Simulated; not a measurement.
# Tb4Sn4Si4, LDA: a self-consistent calculation at fixed positions

Program: an electronic-structure code (development build), plane waves with its own PAW datasets. The cell is a known structure type with other elements put in, then strained and with its atoms displaced. It was generated, and needn't be a real material.

## Input

Lengths are in Å, energies in eV and positions fractional. Keys for the starting density, mixing and convergence are left out.

```yaml
crystal:
  lattice:
    - [6.965108, -0.071523, -0.118481]
    - [-0.043882, 4.243422, -0.06057]
    - [-0.128226, -0.106842, 7.918333]
  atoms:
    - { symbol: Tb, position: [0.013478, 0.238191, 0.696807] }
    - { symbol: Tb, position: [0.496069, 0.760083, 0.192614] }
    - { symbol: Tb, position: [0.515959, 0.276143, 0.811728] }
    - { symbol: Tb, position: [0.992524, 0.744612, 0.309436] }
    - { symbol: Sn, position: [0.166933, 0.249059, 0.063952] }
    - { symbol: Sn, position: [0.350293, 0.749399, 0.568043] }
    - { symbol: Sn, position: [0.662298, 0.252319, 0.430662] }
    - { symbol: Sn, position: [0.841744, 0.760338, 0.937496] }
    - { symbol: Si, position: [0.279344, 0.234263, 0.330223] }
    - { symbol: Si, position: [0.226123, 0.762302, 0.829698] }
    - { symbol: Si, position: [0.770204, 0.245322, 0.168921] }
    - { symbol: Si, position: [0.722926, 0.750965, 0.668939] }
kpoints:
  mp_grid: { grid: [3, 4, 3], shift: [0.5, 0.0, 0.5] }
magnetization:
  spin_polarized: false
scf:
  occupations: { method: gaussian, width: 0.0143 }
  lower_state_search: "off"
hamiltonian:
  pseudopotentials: { kind: paw }
  xc: lda
basis:
  ecutwfc: 420
```

## Result

- Free energy: -64869.2798 eV per cell, -5405.7733 eV per atom (its zero depends on the PAW datasets)
- Energy extrapolated to zero smearing: -64869.2629 eV per cell
- Valence electrons: 148
- k-points at the start of the run: 19
- Spin: not polarised

Electrons near each atom are the smooth valence density's integral over a sphere (radii in Å: Tb 1.40, Sn 1.40, Si 1.40). The spheres may overlap, only waves up to 11 Å⁻¹ are summed, and the values aren't ionic charges.

| Atom | Electrons |
|---|---|
| Tb 1 | 17.12 |
| Tb 2 | 17.14 |
| Tb 3 | 17.12 |
| Tb 4 | 17.10 |
| Sn 5 | 12.66 |
| Sn 6 | 12.66 |
| Sn 7 | 12.69 |
| Sn 8 | 12.66 |
| Si 9 | 3.69 |
| Si 10 | 3.67 |
| Si 11 | 3.71 |
| Si 12 | 3.69 |

Long-wave Fourier components of the smooth valence density, as its integral over the cell times exp(-iG·r), in electrons:

| h k l | d, Å | Re | Im |
|---|---|---|---|
| 0 0 1 | 7.913 | 1.03 | -0.14 |
| 1 0 0 | 6.961 | -1.09 | 0.86 |
| 1 0 -1 | 5.316 | 0.39 | -0.44 |
| 1 0 1 | 5.141 | 1.46 | 0.34 |
| 0 1 0 | 4.242 | 0.15 | 0.17 |
| 0 0 2 | 3.956 | -19.3 | 1.35 |
| 0 1 -1 | 3.783 | -28.5 | 0.47 |
| 0 1 1 | 3.695 | 28.5 | -2.14 |
| 1 -1 0 | 3.657 | 2.80 | 0.08 |
| 1 1 0 | 3.588 | 1.79 | -0.50 |
| 1 0 -2 | 3.490 | 19.2 | -1.14 |
| 2 0 0 | 3.481 | 29.9 | -1.94 |
| 1 0 2 | 3.391 | -20.1 | 0.81 |
| 1 -1 1 | 3.328 | 23.1 | 3.51 |

This state isn't known to be the ground state.
